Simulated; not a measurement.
# Y4Co20, revPBE: a self-consistent calculation at fixed positions

Program: an electronic-structure code (development build), plane waves with its own PAW datasets. The cell is disordered. It was generated, and needn't be a real material.

## Input

Lengths are in Å, energies in eV and positions fractional. Keys for the starting density, mixing and convergence are left out.

```yaml
crystal:
  lattice:
    - [6.731502, -0.755531, 0.133826]
    - [-0.206283, 6.640013, -1.207393]
    - [0.499313, 0.5824, 7.974402]
  atoms:
    - { symbol: "Y", position: [0.281788, 0.234008, 0.728527] }
    - { symbol: "Y", position: [0.295238, 0.700299, 0.902522] }
    - { symbol: "Y", position: [0.339094, 0.712827, 0.283219] }
    - { symbol: "Y", position: [0.307362, 0.254473, 0.30791] }
    - { symbol: Co, position: [0.852285, 0.924491, 0.906373] }
    - { symbol: Co, position: [0.624924, 0.476186, 0.807439] }
    - { symbol: Co, position: [0.482212, 0.070984, 0.005008] }
    - { symbol: Co, position: [0.713063, 0.819063, 0.557075] }
    - { symbol: Co, position: [0.13954, 0.359915, 0.042002] }
    - { symbol: Co, position: [0.366741, 0.861769, 0.608617] }
    - { symbol: Co, position: [0.70126, 0.39345, 0.304401] }
    - { symbol: Co, position: [0.963596, 0.441926, 0.825426] }
    - { symbol: Co, position: [0.987214, 0.728325, 0.679123] }
    - { symbol: Co, position: [0.098661, 0.967361, 0.490023] }
    - { symbol: Co, position: [0.873711, 0.123664, 0.681853] }
    - { symbol: Co, position: [0.796192, 0.258047, 0.035548] }
    - { symbol: Co, position: [0.910114, 0.16423, 0.359907] }
    - { symbol: Co, position: [0.577174, 0.066374, 0.437352] }
    - { symbol: Co, position: [0.915776, 0.704715, 0.327021] }
    - { symbol: Co, position: [0.653703, 0.585263, 0.091058] }
    - { symbol: Co, position: [0.505961, 0.510063, 0.54474] }
    - { symbol: Co, position: [0.083566, 0.939414, 0.137772] }
    - { symbol: Co, position: [0.829528, 0.417046, 0.565527] }
    - { symbol: Co, position: [0.718491, 0.925869, 0.184255] }
kpoints:
  mp_grid: { grid: [3, 3, 3], shift: [0.5, 0.0, 0.5] }
magnetization:
  spin_polarized: false
scf:
  occupations: { method: fermi_dirac, width: 0.1285 }
  lower_state_search: "off"
hamiltonian:
  pseudopotentials: { kind: paw }
  xc: revpbe
basis:
  ecutwfc: 420
```

## Result

- Free energy: -117993.8632 eV per cell, -4916.4110 eV per atom (its zero depends on the PAW datasets)
- Energy extrapolated to zero smearing: -117992.2699 eV per cell
- Valence electrons: 384
- k-points at the start of the run: 14
- Spin: not polarised

Electrons near each atom are the smooth valence density's integral over a sphere (radii in Å: Y 1.40, Co 1.39). The spheres may overlap, only waves up to 11 Å⁻¹ are summed, and the values aren't ionic charges.

| Atom | Electrons |
|---|---|
| Y 1 | 9.09 |
| Y 2 | 9.09 |
| Y 3 | 9.05 |
| Y 4 | 9.22 |
| Co 5 | 16.56 |
| Co 6 | 16.70 |
| Co 7 | 16.35 |
| Co 8 | 16.80 |
| Co 9 | 16.59 |
| Co 10 | 16.80 |
| Co 11 | 16.98 |
| Co 12 | 16.98 |
| Co 13 | 16.77 |
| Co 14 | 17.03 |
| Co 15 | 16.77 |
| Co 16 | 16.78 |
| Co 17 | 16.95 |
| Co 18 | 16.82 |
| Co 19 | 16.65 |
| Co 20 | 16.65 |
| Co 21 | 16.82 |
| Co 22 | 16.62 |
| Co 23 | 16.95 |
| Co 24 | 16.89 |

Long-wave Fourier components of the smooth valence density, as its integral over the cell times exp(-iG·r), in electrons:

| h k l | d, Å | Re | Im |
|---|---|---|---|
| 0 0 1 | 7.950 | -20.2 | -2.14 |
| 1 0 0 | 6.693 | 27.3 | 75.8 |
| 0 1 0 | 6.649 | 15.8 | -2.45 |
| 0 1 -1 | 5.369 | -5.93 | 2.94 |
| 1 0 1 | 5.276 | 12.7 | 1.10 |
| 1 -1 0 | 5.077 | 4.22 | -12.9 |
| 1 0 -1 | 4.978 | -2.88 | -15.2 |
| 0 1 1 | 4.868 | -18.6 | -40.8 |
| 1 -1 1 | 4.534 | -4.66 | 8.02 |
| 1 1 0 | 4.424 | 27.0 | -18.8 |
| 1 -1 -1 | 4.063 | -0.80 | 27.3 |
| 0 0 2 | 3.975 | 23.3 | -22.0 |
| 1 1 -1 | 3.911 | -26.4 | 12.4 |
| 1 1 1 | 3.822 | -10.4 | 7.68 |

This state isn't known to be the ground state.
